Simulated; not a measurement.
# Ge2Mg4F2, r2SCAN: a self-consistent calculation at fixed positions

Program: an electronic-structure code (development build), plane waves with its own PAW datasets. The cell is a known structure type with other elements put in, at an estimated volume. It was generated, and needn't be a real material.

## Input

Lengths are in Å, energies in eV and positions fractional. Keys for the starting density, mixing and convergence are left out.

```yaml
crystal:
  lattice:
    - [0.0, 4.43469, 0.0]
    - [4.43469, 0.0, 0.0]
    - [2.217345, 2.217345, -5.319297]
  atoms:
    - { symbol: Ge, position: [0.5, 0.5, 0.0] }
    - { symbol: Ge, position: [0.25, 0.75, 0.5] }
    - { symbol: Mg, position: [0.1595, 0.1595, 0.681] }
    - { symbol: Mg, position: [0.9095, 0.4095, 0.181] }
    - { symbol: Mg, position: [0.5905, 0.0905, 0.819] }
    - { symbol: Mg, position: [0.8405, 0.8405, 0.319] }
    - { symbol: F, position: [0.0, 0.0, 0.0] }
    - { symbol: F, position: [0.75, 0.25, 0.5] }
kpoints:
  mp_grid: { grid: [5, 5, 4], shift: [0.0, 0.0, 0.5] }
magnetization:
  spin_polarized: false
scf:
  occupations: { method: fermi_dirac }
  lower_state_search: "off"
hamiltonian:
  pseudopotentials: { kind: paw }
  xc: r2scan
basis:
  ecutwfc: 500
```

## Result

- Free energy: -17925.9757 eV per cell, -2240.7470 eV per atom (its zero depends on the PAW datasets)
- Energy extrapolated to zero smearing: -17925.9534 eV per cell
- Valence electrons: 82
- k-points at the start of the run: 30
- Spin: not polarised

Electrons near each atom are the smooth valence density's integral over a sphere (radii in Å: Ge 1.40, Mg 1.40, F 0.96). The spheres may overlap, only waves up to 11 Å⁻¹ are summed, and the values aren't ionic charges.

| Atom | Electrons |
|---|---|
| Ge 1 | 13.28 |
| Ge 2 | 13.28 |
| Mg 3 | 10.21 |
| Mg 4 | 10.21 |
| Mg 5 | 10.21 |
| Mg 6 | 10.21 |
| F 7 | 6.94 |
| F 8 | 6.94 |

Long-wave Fourier components of the smooth valence density, as its integral over the cell times exp(-iG·r), in electrons:

| h k l | d, Å | Re | Im |
|---|---|---|---|
| 0 1 0 | 4.093 | 3.24 | -3.24 |
| 0 1 1 | 4.093 | 3.24 | 3.24 |
| 1 0 0 | 4.093 | 3.24 | 3.24 |
| 1 0 1 | 4.093 | 3.24 | -3.24 |
| 0 1 2 | 2.770 | -17.6 | 17.6 |
| 0 1 -1 | 2.770 | -17.6 | -17.6 |
| 1 0 2 | 2.770 | -17.6 | -17.6 |
| 1 0 -1 | 2.770 | -17.6 | 17.6 |
| 1 1 0 | 2.701 | 17.2 | 0.00 |
| 1 1 2 | 2.701 | 17.2 | 0.00 |
| 1 -1 1 | 2.701 | 17.2 | 0.00 |
| 1 -1 -1 | 2.701 | 17.2 | 0.00 |
| 0 0 2 | 2.660 | 11.2 | 0.00 |
| 0 2 1 | 2.217 | 48.9 | 0.00 |

This state isn't known to be the ground state.
